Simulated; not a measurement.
# HfF6Y, PBE: a self-consistent calculation at fixed positions

Program: an electronic-structure code (development build), plane waves with its own PAW datasets. The cell is a known structure type with other elements put in, then strained and with its atoms displaced. It was generated, and needn't be a real material.

## Input

Lengths are in Å, energies in eV and positions fractional. Keys for the starting density, mixing and convergence are left out.

```yaml
crystal:
  lattice:
    - [5.469515, -0.012, -0.012191]
    - [-2.74515, 4.749977, 0.009605]
    - [-2.749684, 1.591136, 5.176131]
  atoms:
    - { symbol: Hf, position: [0.983094, 0.97116, 0.007557] }
    - { symbol: F, position: [0.266522, 0.088023, 0.770179] }
    - { symbol: F, position: [0.884605, 0.395224, 0.745676] }
    - { symbol: F, position: [0.672688, 0.779058, 0.767422] }
    - { symbol: F, position: [0.777279, 0.894121, 0.203449] }
    - { symbol: F, position: [0.1213, 0.639195, 0.220609] }
    - { symbol: F, position: [0.374259, 0.239889, 0.206344] }
    - { symbol: "Y", position: [0.495435, 0.516306, 0.467397] }
kpoints:
  mp_grid: { grid: [4, 4, 4], shift: [0.5, 0.5, 0.5] }
magnetization:
  spin_polarized: false
scf:
  occupations: { method: fermi_dirac }
  lower_state_search: "off"
hamiltonian:
  pseudopotentials: { kind: paw }
  xc: pbe
basis:
  ecutwfc: 420
```

## Result

- Free energy: -24430.5618 eV per cell, -3053.8202 eV per atom (its zero depends on the PAW datasets)
- Energy extrapolated to zero smearing: -24430.4633 eV per cell
- Valence electrons: 79
- k-points at the start of the run: 32
- Spin: not polarised

Electrons near each atom are the smooth valence density's integral over a sphere (radii in Å: Hf 1.40, F 0.96, Y 1.40). The spheres may overlap, only waves up to 11 Å⁻¹ are summed, and the values aren't ionic charges.

| Atom | Electrons |
|---|---|
| Hf 1 | 24.93 |
| F 2 | 6.69 |
| F 3 | 6.70 |
| F 4 | 6.81 |
| F 5 | 6.89 |
| F 6 | 6.79 |
| F 7 | 6.73 |
| Y 8 | 8.88 |

Long-wave Fourier components of the smooth valence density, as its integral over the cell times exp(-iG·r), in electrons:

| h k l | d, Å | Re | Im |
|---|---|---|---|
| 0 0 1 | 5.169 | 20.3 | -1.95 |
| 1 -1 -1 | 4.545 | 15.1 | 0.52 |
| 0 1 0 | 4.535 | 16.2 | 5.87 |
| 1 0 0 | 4.520 | 15.9 | 2.79 |
| 0 1 1 | 4.049 | 31.8 | 4.37 |
| 1 0 -1 | 4.043 | 32.0 | 1.39 |
| 1 -1 0 | 4.040 | 30.7 | -4.08 |
| 1 -1 -2 | 3.010 | 19.9 | 2.15 |
| 0 1 -1 | 3.000 | 20.4 | 2.65 |
| 1 0 1 | 2.994 | 16.6 | 1.73 |
| 1 -2 -1 | 2.743 | 7.98 | -3.01 |
| 2 -1 -1 | 2.735 | 6.11 | 4.64 |
| 1 1 0 | 2.733 | 5.21 | 6.68 |
| 0 1 2 | 2.598 | 9.69 | -0.83 |

This state isn't known to be the ground state.
